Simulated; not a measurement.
# Ir4Ga4Y2, PBE: a self-consistent calculation at fixed positions

Program: an electronic-structure code (development build), plane waves with its own PAW datasets. The cell is a known structure type with other elements put in, then strained and with its atoms displaced. It was generated, and needn't be a real material.

## Input

Lengths are in Å, energies in eV and positions fractional. Keys for the starting density, mixing and convergence are left out.

```yaml
crystal:
  lattice:
    - [-0.148267, 5.070718, 3.009508]
    - [0.193233, -5.192411, 3.205177]
    - [6.084179, -0.139172, -3.064996]
  atoms:
    - { symbol: Ir, position: [0.727398, 0.484424, 0.983847] }
    - { symbol: Ir, position: [0.021686, 0.740773, 0.504771] }
    - { symbol: Ir, position: [0.251269, 0.514232, 0.003929] }
    - { symbol: Ir, position: [0.986383, 0.241506, 0.501865] }
    - { symbol: Ga, position: [0.683929, 0.771822, 0.22502] }
    - { symbol: Ga, position: [0.039169, 0.428611, 0.236789] }
    - { symbol: Ga, position: [0.306737, 0.191868, 0.732646] }
    - { symbol: Ga, position: [0.968454, 0.555136, 0.759384] }
    - { symbol: "Y", position: [0.367493, 0.140985, 0.270312] }
    - { symbol: "Y", position: [0.58519, 0.862389, 0.708013] }
kpoints:
  mp_grid: { grid: [4, 4, 3], shift: [0.5, 0.0, 0.0] }
magnetization:
  spin_polarized: false
scf:
  occupations: { method: fermi_dirac }
  lower_state_search: "off"
hamiltonian:
  pseudopotentials: { kind: paw }
  xc: pbe
basis:
  ecutwfc: 420
```

## Result

- Free energy: -70572.7330 eV per cell, -7057.2733 eV per atom (its zero depends on the PAW datasets)
- Energy extrapolated to zero smearing: -70572.6489 eV per cell
- Valence electrons: 142
- k-points at the start of the run: 24
- Spin: not polarised

Electrons near each atom are the smooth valence density's integral over a sphere (radii in Å: Ir 1.40, Ga 1.40, Y 1.40). The spheres may overlap, only waves up to 11 Å⁻¹ are summed, and the values aren't ionic charges.

| Atom | Electrons |
|---|---|
| Ir 1 | 16.36 |
| Ir 2 | 16.24 |
| Ir 3 | 16.50 |
| Ir 4 | 16.20 |
| Ga 5 | 12.99 |
| Ga 6 | 12.92 |
| Ga 7 | 13.04 |
| Ga 8 | 13.23 |
| Y 9 | 8.66 |
| Y 10 | 8.71 |

Long-wave Fourier components of the smooth valence density, as its integral over the cell times exp(-iG·r), in electrons:

| h k l | d, Å | Re | Im |
|---|---|---|---|
| 0 0 1 | 6.096 | -1.28 | 1.64 |
| 1 -1 0 | 5.120 | -4.18 | 0.05 |
| 0 1 0 | 5.024 | -32.8 | -0.63 |
| 0 1 -1 | 4.858 | -31.7 | 0.86 |
| 1 0 -1 | 4.842 | -29.9 | 3.02 |
| 1 0 0 | 4.762 | 26.4 | -3.40 |
| 1 -1 -1 | 4.054 | -11.1 | 4.78 |
| 1 -1 1 | 3.800 | 14.8 | -3.17 |
| 0 1 1 | 3.321 | -22.6 | 2.53 |
| 1 0 -2 | 3.244 | 16.3 | -0.24 |
| 0 1 -2 | 3.179 | -18.6 | 4.22 |
| 1 0 1 | 3.172 | -14.7 | 2.40 |
| 1 1 -1 | 3.105 | 4.14 | 0.04 |
| 0 0 2 | 3.048 | -5.35 | -5.96 |

This state isn't known to be the ground state.
